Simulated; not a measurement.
# Ru2Ca, PBE: a self-consistent calculation at fixed positions

Program: an electronic-structure code (development build), plane waves with its own PAW datasets. The cell is a known structure type with other elements put in, at an estimated volume. It was generated, and needn't be a real material.

## Input

Lengths are in Å, energies in eV and positions fractional. Keys for the starting density, mixing and convergence are left out.

```yaml
crystal:
  lattice:
    - [0.0, 4.162483, 0.0]
    - [4.162483, 0.0, 0.0]
    - [2.081242, 2.081242, -4.846026]
  atoms:
    - { symbol: Ru, position: [0.75, 0.25, 0.5] }
    - { symbol: Ru, position: [0.25, 0.75, 0.5] }
    - { symbol: Ca, position: [0.0, 0.0, 0.0] }
kpoints:
  mp_grid: { grid: [5, 5, 4], shift: [0.0, 0.0, 0.5] }
magnetization:
  spin_polarized: false
scf:
  occupations: { method: fermi_dirac, width: 0.0104 }
  lower_state_search: "off"
hamiltonian:
  pseudopotentials: { kind: paw }
  xc: pbe
basis:
  ecutwfc: 420
```

## Result

- Free energy: -13570.2386 eV per cell, -4523.4129 eV per atom (its zero depends on the PAW datasets)
- Energy extrapolated to zero smearing: -13570.2358 eV per cell
- Valence electrons: 42
- k-points at the start of the run: 30
- Spin: not polarised

Electrons near each atom are the smooth valence density's integral over a sphere (radii in Å: Ru 1.40, Ca 1.40). The spheres may overlap, only waves up to 11 Å⁻¹ are summed, and the values aren't ionic charges.

| Atom | Electrons |
|---|---|
| Ru 1 | 14.68 |
| Ru 2 | 14.68 |
| Ca 3 | 8.42 |

Long-wave Fourier components of the smooth valence density, as its integral over the cell times exp(-iG·r), in electrons:

| h k l | d, Å | Re | Im |
|---|---|---|---|
| 0 0 1 | 4.846 | -18.4 | 0.00 |
| 0 1 0 | 3.825 | 6.64 | 0.00 |
| 0 1 1 | 3.825 | 6.64 | 0.00 |
| 1 0 0 | 3.825 | 6.64 | 0.00 |
| 1 0 1 | 3.825 | 6.64 | 0.00 |
| 1 1 1 | 2.943 | -13.3 | 0.00 |
| 1 -1 0 | 2.943 | -13.3 | 0.00 |
| 0 1 2 | 2.552 | 4.78 | 0.00 |
| 0 1 -1 | 2.552 | 4.78 | 0.00 |
| 1 0 2 | 2.552 | 4.78 | 0.00 |
| 1 0 -1 | 2.552 | 4.78 | 0.00 |
| 1 1 0 | 2.516 | 20.8 | 0.00 |
| 1 1 2 | 2.516 | 20.8 | 0.00 |
| 1 -1 1 | 2.516 | 20.8 | 0.00 |

This state isn't known to be the ground state.
